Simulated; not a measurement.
# Gd2Zn6Ge3, revPBE: a self-consistent calculation at fixed positions

Program: an electronic-structure code (development build), plane waves with its own PAW datasets. The cell is a known structure type with other elements put in, at an estimated volume. It was generated, and needn't be a real material.

## Input

Lengths are in Å, energies in eV and positions fractional. Keys for the starting density, mixing and convergence are left out.

```yaml
crystal:
  lattice:
    - [3.85542323, 6.67778723, 0.0]
    - [-3.85542323, 6.67778723, 0.0]
    - [0.0, 0.0, 4.13409983]
  atoms:
    - { symbol: Gd, position: [0.3333, 0.3334, 0.0] }
    - { symbol: Gd, position: [0.6667, 0.6666, 0.0] }
    - { symbol: Zn, position: [0.7107, 0.2893, 0.5] }
    - { symbol: Zn, position: [0.2893, 0.0, 0.5] }
    - { symbol: Zn, position: [0.0, 0.7107, 0.5] }
    - { symbol: Ge, position: [0.3808, 0.6192, 0.5] }
    - { symbol: Ge, position: [0.6192, 0.0, 0.5] }
    - { symbol: Ge, position: [0.0, 0.3808, 0.5] }
    - { symbol: Zn, position: [0.1896, 0.8104, 0.0] }
    - { symbol: Zn, position: [0.8104, 0.0, 0.0] }
    - { symbol: Zn, position: [0.0, 0.1896, 0.0] }
kpoints:
  mp_grid: { grid: [3, 3, 4], shift: [0.0, 0.0, 0.0] }
magnetization:
  spin_polarized: false
scf:
  occupations: { method: fermi_dirac }
  lower_state_search: "off"
hamiltonian:
  pseudopotentials: { kind: paw }
  xc: revpbe
basis:
  ecutwfc: 420
```

## Result

- Free energy: -51504.6315 eV per cell, -4682.2392 eV per atom (its zero depends on the PAW datasets)
- Energy extrapolated to zero smearing: -51503.7421 eV per cell
- Valence electrons: 150
- k-points at the start of the run: 12
- Spin: not polarised

Electrons near each atom are the smooth valence density's integral over a sphere (radii in Å: Gd 1.40, Zn 1.40, Ge 1.40). The spheres may overlap, only waves up to 11 Å⁻¹ are summed, and the values aren't ionic charges.

| Atom | Electrons |
|---|---|
| Gd 1 | 15.82 |
| Gd 2 | 15.82 |
| Zn 3 | 11.20 |
| Zn 4 | 11.19 |
| Zn 5 | 11.20 |
| Ge 6 | 13.10 |
| Ge 7 | 13.10 |
| Ge 8 | 13.10 |
| Zn 9 | 11.42 |
| Zn 10 | 11.42 |
| Zn 11 | 11.42 |

Long-wave Fourier components of the smooth valence density, as its integral over the cell times exp(-iG·r), in electrons:

| h k l | d, Å | Re | Im |
|---|---|---|---|
| 0 1 0 | 6.678 | 3.08 | 0.00 |
| 1 0 0 | 6.678 | 3.09 | 0.00 |
| 1 1 0 | 6.678 | 3.09 | 0.00 |
| 0 0 1 | 4.134 | -7.63 | 0.00 |
| 1 2 0 | 3.855 | -2.92 | 14.1 |
| 1 -1 0 | 3.855 | -2.92 | 14.1 |
| 2 1 0 | 3.855 | -2.92 | -14.1 |
| 0 1 1 | 3.515 | 4.33 | 0.00 |
| 0 1 -1 | 3.515 | 4.33 | 0.00 |
| 1 0 1 | 3.515 | 4.34 | 0.00 |
| 1 0 -1 | 3.515 | 4.34 | 0.00 |
| 1 1 1 | 3.515 | 4.34 | 0.00 |
| 1 1 -1 | 3.515 | 4.34 | 0.00 |
| 0 2 0 | 3.339 | -10.4 | 0.00 |

This state isn't known to be the ground state.
